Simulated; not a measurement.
# Fe6Ge6Zr, PBE: a self-consistent calculation at fixed positions

Program: an electronic-structure code (development build), plane waves with its own PAW datasets. The cell is disordered. It was generated, and needn't be a real material.

## Input

Lengths are in Å, energies in eV and positions fractional. Keys for the starting density, mixing and convergence are left out.

```yaml
crystal:
  lattice:
    - [4.797525, 4.028094, 0.623893]
    - [-1.440323, 5.487073, 0.509165]
    - [0.34404, 0.804473, 5.9368]
  atoms:
    - { symbol: Fe, position: [0.407154, 0.637407, 0.091999] }
    - { symbol: Fe, position: [0.712534, 0.232623, 0.963733] }
    - { symbol: Fe, position: [0.184122, 0.354814, 0.197097] }
    - { symbol: Fe, position: [0.027944, 0.074103, 0.636792] }
    - { symbol: Fe, position: [0.197109, 0.62014, 0.81396] }
    - { symbol: Fe, position: [0.767106, 0.541223, 0.379725] }
    - { symbol: Ge, position: [0.852477, 0.854161, 0.516882] }
    - { symbol: Ge, position: [0.978953, 0.836181, 0.139006] }
    - { symbol: Zr, position: [0.449782, 0.261101, 0.524756] }
    - { symbol: Ge, position: [0.535892, 0.766779, 0.711809] }
    - { symbol: Ge, position: [0.231905, 0.088844, 0.919204] }
    - { symbol: Ge, position: [0.345724, 0.77361, 0.433853] }
    - { symbol: Ge, position: [0.935024, 0.47019, 0.738317] }
kpoints:
  mp_grid: { grid: [3, 4, 3], shift: [0.0, 0.0, 0.5] }
magnetization:
  spin_polarized: false
scf:
  occupations: { method: fermi_dirac }
  lower_state_search: "off"
hamiltonian:
  pseudopotentials: { kind: paw }
  xc: pbe
basis:
  ecutwfc: 420
```

## Result

- Free energy: -56827.2598 eV per cell, -4371.3277 eV per atom (its zero depends on the PAW datasets)
- Energy extrapolated to zero smearing: -56826.9403 eV per cell
- Valence electrons: 192
- k-points at the start of the run: 19
- Spin: not polarised

Electrons near each atom are the smooth valence density's integral over a sphere (radii in Å: Fe 1.40, Ge 1.40, Zr 1.40). The spheres may overlap, only waves up to 11 Å⁻¹ are summed, and the values aren't ionic charges.

| Atom | Electrons |
|---|---|
| Fe 1 | 16.25 |
| Fe 2 | 15.62 |
| Fe 3 | 15.80 |
| Fe 4 | 16.27 |
| Fe 5 | 16.28 |
| Fe 6 | 15.90 |
| Ge 7 | 13.80 |
| Ge 8 | 13.51 |
| Zr 9 | 10.27 |
| Ge 10 | 13.89 |
| Ge 11 | 13.50 |
| Ge 12 | 13.69 |
| Ge 13 | 13.81 |

Long-wave Fourier components of the smooth valence density, as its integral over the cell times exp(-iG·r), in electrons:

| h k l | d, Å | Re | Im |
|---|---|---|---|
| 0 0 1 | 5.802 | -1.66 | 14.8 |
| 1 0 0 | 5.604 | 15.1 | -15.2 |
| 0 1 0 | 5.099 | -13.3 | 18.5 |
| 1 1 0 | 4.883 | 14.2 | -10.2 |
| 1 0 1 | 4.393 | -2.21 | -11.4 |
| 1 1 1 | 4.309 | 25.6 | 12.4 |
| 0 1 1 | 4.079 | -2.50 | -3.59 |
| 1 0 -1 | 3.746 | -1.28 | -24.6 |
| 0 1 -1 | 3.622 | -8.73 | -26.4 |
| 1 1 -1 | 3.344 | 3.93 | 8.67 |
| 1 -1 0 | 3.184 | 5.33 | 8.75 |
| 2 1 0 | 3.028 | -11.5 | 11.7 |
| 2 1 1 | 2.998 | -0.99 | 42.4 |
| 0 0 2 | 2.901 | 3.62 | -8.00 |

This state isn't known to be the ground state.
